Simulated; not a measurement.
# Ta4S8Al, a composed functional: a self-consistent calculation at fixed positions

Program: an electronic-structure code (development build), plane waves with its own PAW datasets. The cell is a known structure type with other elements put in, at an estimated volume, with no exact symmetry. It was generated, and needn't be a real material.

## Input

Lengths are in Å, energies in eV and positions fractional. Keys for the starting density, mixing and convergence are left out.

```yaml
crystal:
  lattice:
    - [6.70007733, 0.05814023, 0.12405406]
    - [3.36262703, 6.17881887, -0.19033705]
    - [3.43057176, 1.82573764, 5.78316494]
  atoms:
    - { symbol: Ta, position: [0.402949, 0.406334, 0.393809] }
    - { symbol: S, position: [0.637877, 0.638169, 0.61967] }
    - { symbol: S, position: [0.640142, 0.637282, 0.097731] }
    - { symbol: S, position: [0.081415, 0.655173, 0.65506] }
    - { symbol: S, position: [0.635839, 0.111255, 0.638352] }
    - { symbol: Al, position: [0.998372, 0.985739, 0.009924] }
    - { symbol: S, position: [0.138185, 0.146642, 0.597392] }
    - { symbol: S, position: [0.601817, 0.146174, 0.144042] }
    - { symbol: S, position: [0.155958, 0.599734, 0.138231] }
    - { symbol: S, position: [0.134977, 0.136553, 0.134269] }
    - { symbol: Ta, position: [0.404737, 0.395361, 0.812841] }
    - { symbol: Ta, position: [0.824295, 0.401201, 0.399508] }
    - { symbol: Ta, position: [0.409709, 0.810479, 0.397923] }
kpoints:
  mp_grid: { grid: [4, 3, 3], shift: [0.5, 0.0, 0.5] }
magnetization:
  spin_polarized: false
scf:
  occupations: { method: methfessel_paxton, width: 0.062 }
  lower_state_search: "off"
hamiltonian:
  pseudopotentials: { kind: paw }
  xc: { exchange: { rpbe: 0.47, slater: 0.53 }, correlation: pbe }
basis:
  ecutwfc: 420
```

## Result

- Free energy: -46596.1313 eV per cell, -3584.3178 eV per atom (its zero depends on the PAW datasets)
- Energy extrapolated to zero smearing: -46596.1303 eV per cell
- Valence electrons: 103
- k-points at the start of the run: 18
- Spin: not polarised

Electrons near each atom are the smooth valence density's integral over a sphere (radii in Å: Ta 1.40, S 1.32, Al 1.40). The spheres may overlap, only waves up to 11 Å⁻¹ are summed, and the values aren't ionic charges.

| Atom | Electrons |
|---|---|
| Ta 1 | 11.51 |
| S 2 | 5.80 |
| S 3 | 5.57 |
| S 4 | 5.46 |
| S 5 | 5.61 |
| Al 6 | 2.38 |
| S 7 | 5.44 |
| S 8 | 5.52 |
| S 9 | 5.50 |
| S 10 | 5.44 |
| Ta 11 | 11.51 |
| Ta 12 | 11.62 |
| Ta 13 | 11.51 |

Long-wave Fourier components of the smooth valence density, as its integral over the cell times exp(-iG·r), in electrons:

| h k l | d, Å | Re | Im |
|---|---|---|---|
| 0 1 0 | 5.943 | -20.4 | -8.84 |
| 0 0 1 | 5.787 | -19.5 | -9.52 |
| 1 1 1 | 5.574 | -18.1 | 11.0 |
| 1 0 0 | 5.430 | -19.3 | -7.65 |
| 1 0 1 | 5.012 | 7.82 | -0.65 |
| 1 1 0 | 4.914 | 8.23 | -0.55 |
| 0 1 1 | 4.820 | 8.33 | 0.23 |
| 0 1 -1 | 3.694 | 3.48 | -0.82 |
| 1 2 1 | 3.509 | 3.04 | -1.28 |
| 1 1 2 | 3.478 | 2.66 | -3.73 |
| 1 -1 0 | 3.470 | 3.67 | 0.03 |
| 1 0 -1 | 3.376 | 3.26 | -1.52 |
| 2 1 1 | 3.349 | 2.44 | -1.09 |
| 1 -1 1 | 3.100 | 8.24 | 8.19 |

This state isn't known to be the ground state.
